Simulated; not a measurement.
# Cs2Cd8As6, r2SCAN: a self-consistent calculation at fixed positions

Program: an electronic-structure code (development build), plane waves with its own PAW datasets. The cell is a slab in vacuum. It was generated, and needn't be a real material.

## Input

Lengths are in Å, energies in eV and positions fractional. Keys for the starting density, mixing and convergence are left out.

```yaml
crystal:
  lattice:
    - [4.420348, 0.0, 0.0]
    - [-0.119966, -10.73949, 0.0]
    - [0.0, 0.0, 23.78940014]
  atoms:
    - { symbol: Cs, position: [0.035295, 0.509975, 0.35730199] }
    - { symbol: Cs, position: [0.973163, 0.466874, 0.54500834] }
    - { symbol: Cd, position: [0.993686, 0.165128, 0.45943903] }
    - { symbol: Cd, position: [0.06387, 0.143801, 0.62835175] }
    - { symbol: Cd, position: [0.464326, 0.174809, 0.36693046] }
    - { symbol: Cd, position: [0.464613, 0.181183, 0.54402532] }
    - { symbol: Cd, position: [0.026087, 0.830636, 0.44864521] }
    - { symbol: Cd, position: [0.963496, 0.827801, 0.63395743] }
    - { symbol: Cd, position: [0.488099, 0.834017, 0.3648323] }
    - { symbol: Cd, position: [0.553147, 0.839097, 0.54802257] }
    - { symbol: As, position: [0.512852, 0.303201, 0.46863325] }
    - { symbol: As, position: [0.542334, 0.306739, 0.63448681] }
    - { symbol: As, position: [0.450701, 0.682279, 0.45623629] }
    - { symbol: As, position: [0.48701, 0.701011, 0.64269801] }
    - { symbol: As, position: [0.995445, 0.995221, 0.36326528] }
    - { symbol: As, position: [0.045697, 0.974673, 0.54845771] }
kpoints:
  mp_grid: { grid: [4, 2, 1], shift: [0.0, 0.5, 0.0] }
magnetization:
  spin_polarized: false
scf:
  occupations: { method: fermi_dirac }
  lower_state_search: "off"
hamiltonian:
  pseudopotentials: { kind: paw }
  xc: r2scan
efield:
  axis: 3
  dipole_correction: true
  amplitude: 0.029
basis:
  ecutwfc: 500
```

## Result

- Free energy: -106703.5011 eV per cell, -6668.9688 eV per atom (its zero depends on the PAW datasets)
- Energy extrapolated to zero smearing: -106703.4187 eV per cell
- Valence electrons: 268
- k-points at the start of the run: 4
- Spin: not polarised

Electrons near each atom are the smooth valence density's integral over a sphere (radii in Å: Cs 1.40, Cd 1.40, As 1.40). The spheres may overlap, only waves up to 11 Å⁻¹ are summed, and the values aren't ionic charges.

| Atom | Electrons |
|---|---|
| Cs 1 | 6.67 |
| Cs 2 | 6.72 |
| Cd 3 | 18.77 |
| Cd 4 | 18.73 |
| Cd 5 | 18.65 |
| Cd 6 | 19.09 |
| Cd 7 | 18.83 |
| Cd 8 | 18.84 |
| Cd 9 | 18.71 |
| Cd 10 | 18.85 |
| As 11 | 14.35 |
| As 12 | 13.92 |
| As 13 | 14.07 |
| As 14 | 13.95 |
| As 15 | 14.00 |
| As 16 | 14.25 |

Long-wave Fourier components of the smooth valence density, as its integral over the cell times exp(-iG·r), in electrons:

| h k l | d, Å | Re | Im |
|---|---|---|---|
| 0 0 1 | 23.789 | -215 | 4.18 |
| 0 0 2 | 11.895 | 93.3 | -5.91 |
| 0 1 0 | 10.739 | 69.6 | 1.77 |
| 0 1 1 | 9.788 | -56.2 | -5.36 |
| 0 1 -1 | 9.788 | -55.9 | 7.04 |
| 0 1 2 | 7.971 | 22.1 | -1.44 |
| 0 1 -2 | 7.971 | 25.4 | -11.2 |
| 0 0 3 | 7.930 | 19.6 | 3.57 |
| 0 1 3 | 6.379 | 13.5 | 15.5 |
| 0 1 -3 | 6.379 | 3.43 | 4.43 |
| 0 0 4 | 5.947 | -62.1 | 2.40 |
| 0 2 0 | 5.370 | -71.4 | 6.37 |
| 0 2 1 | 5.238 | 57.2 | -22.7 |
| 0 2 -1 | 5.238 | 59.9 | 11.5 |

This state isn't known to be the ground state.
